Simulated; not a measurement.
# Zn2Fe4O8, a composed functional: a self-consistent calculation at fixed positions

Program: an electronic-structure code (development build), plane waves with its own PAW datasets. The cell is a known structure type with other elements put in, then strained and with its atoms displaced. It was generated, and needn't be a real material.

## Input

Lengths are in Å, energies in eV and positions fractional. Keys for the starting density, mixing and convergence are left out.

```yaml
crystal:
  lattice:
    - [-0.111538, 5.779551, 0.048344]
    - [5.763712, -0.111538, -0.079119]
    - [2.889941, 2.79499, -4.695421]
  atoms:
    - { symbol: Zn, position: [0.004172, 0.996973, 0.989676] }
    - { symbol: Zn, position: [0.75251, 0.23756, 0.531593] }
    - { symbol: Fe, position: [0.886888, 0.605453, 0.739482] }
    - { symbol: Fe, position: [0.359943, 0.642766, 0.276784] }
    - { symbol: Fe, position: [0.396258, 0.620885, 0.725659] }
    - { symbol: Fe, position: [0.374094, 0.157324, 0.242022] }
    - { symbol: O, position: [0.580364, 0.348152, 0.243841] }
    - { symbol: O, position: [0.10235, 0.391369, 0.757632] }
    - { symbol: O, position: [0.166961, 0.392503, 0.218889] }
    - { symbol: O, position: [0.126251, 0.866505, 0.753617] }
    - { symbol: O, position: [0.13858, 0.859115, 0.280183] }
    - { symbol: O, position: [0.624692, 0.37605, 0.779734] }
    - { symbol: O, position: [0.590532, 0.830459, 0.294843] }
    - { symbol: O, position: [0.581104, 0.828923, 0.785928] }
kpoints:
  mp_grid: { grid: [4, 4, 4], shift: [0.5, 0.5, 0.5] }
magnetization:
  spin_polarized: false
scf:
  occupations: { method: fermi_dirac }
  lower_state_search: "off"
hamiltonian:
  pseudopotentials: { kind: paw }
  xc:
    exchange: { pbe: { weight: 1.0, kappa: 1.186, mu: 0.129 } }
    correlation: lyp
basis:
  ecutwfc: 420
```

## Result

- Free energy: -28834.8166 eV per cell, -2059.6298 eV per atom (its zero depends on the PAW datasets)
- Energy extrapolated to zero smearing: -28834.5035 eV per cell
- Valence electrons: 136
- k-points at the start of the run: 32
- Spin: not polarised

Electrons near each atom are the smooth valence density's integral over a sphere (radii in Å: Zn 1.40, Fe 1.40, O 0.95). The spheres may overlap, only waves up to 11 Å⁻¹ are summed, and the values aren't ionic charges.

| Atom | Electrons |
|---|---|
| Zn 1 | 11.79 |
| Zn 2 | 11.40 |
| Fe 3 | 16.39 |
| Fe 4 | 16.46 |
| Fe 5 | 16.19 |
| Fe 6 | 17.01 |
| O 7 | 5.74 |
| O 8 | 5.71 |
| O 9 | 5.62 |
| O 10 | 5.61 |
| O 11 | 5.66 |
| O 12 | 5.70 |
| O 13 | 5.68 |
| O 14 | 5.61 |

Long-wave Fourier components of the smooth valence density, as the integral over the cell of the density times exp(-iG·r), in electrons:

| h k l | d, Å | Re | Im |
|---|---|---|---|
| 0 1 1 | 4.964 | -6.53 | -16.3 |
| 1 0 0 | 4.950 | -12.1 | -13.9 |
| 1 0 1 | 4.880 | -13.9 | 13.3 |
| 0 1 0 | 4.847 | -14.0 | 10.0 |
| 0 0 1 | 4.678 | -3.06 | 2.90 |
| 1 -1 0 | 4.159 | -1.15 | 0.49 |
| 1 1 1 | 4.002 | 4.33 | 2.67 |
| 1 -1 -1 | 3.157 | 17.6 | -0.52 |
| 1 -1 1 | 3.062 | 17.1 | -7.57 |
| 1 1 2 | 3.053 | 18.2 | 1.97 |
| 1 1 0 | 3.030 | 18.0 | -0.17 |
| 2 0 1 | 2.888 | 17.2 | 2.65 |
| 0 2 1 | 2.880 | 17.1 | 17.1 |
| 0 1 2 | 2.774 | 19.1 | -16.7 |

This state isn't known to be the ground state. Spin polarisation was switched off, and a magnetic state may lie much lower.
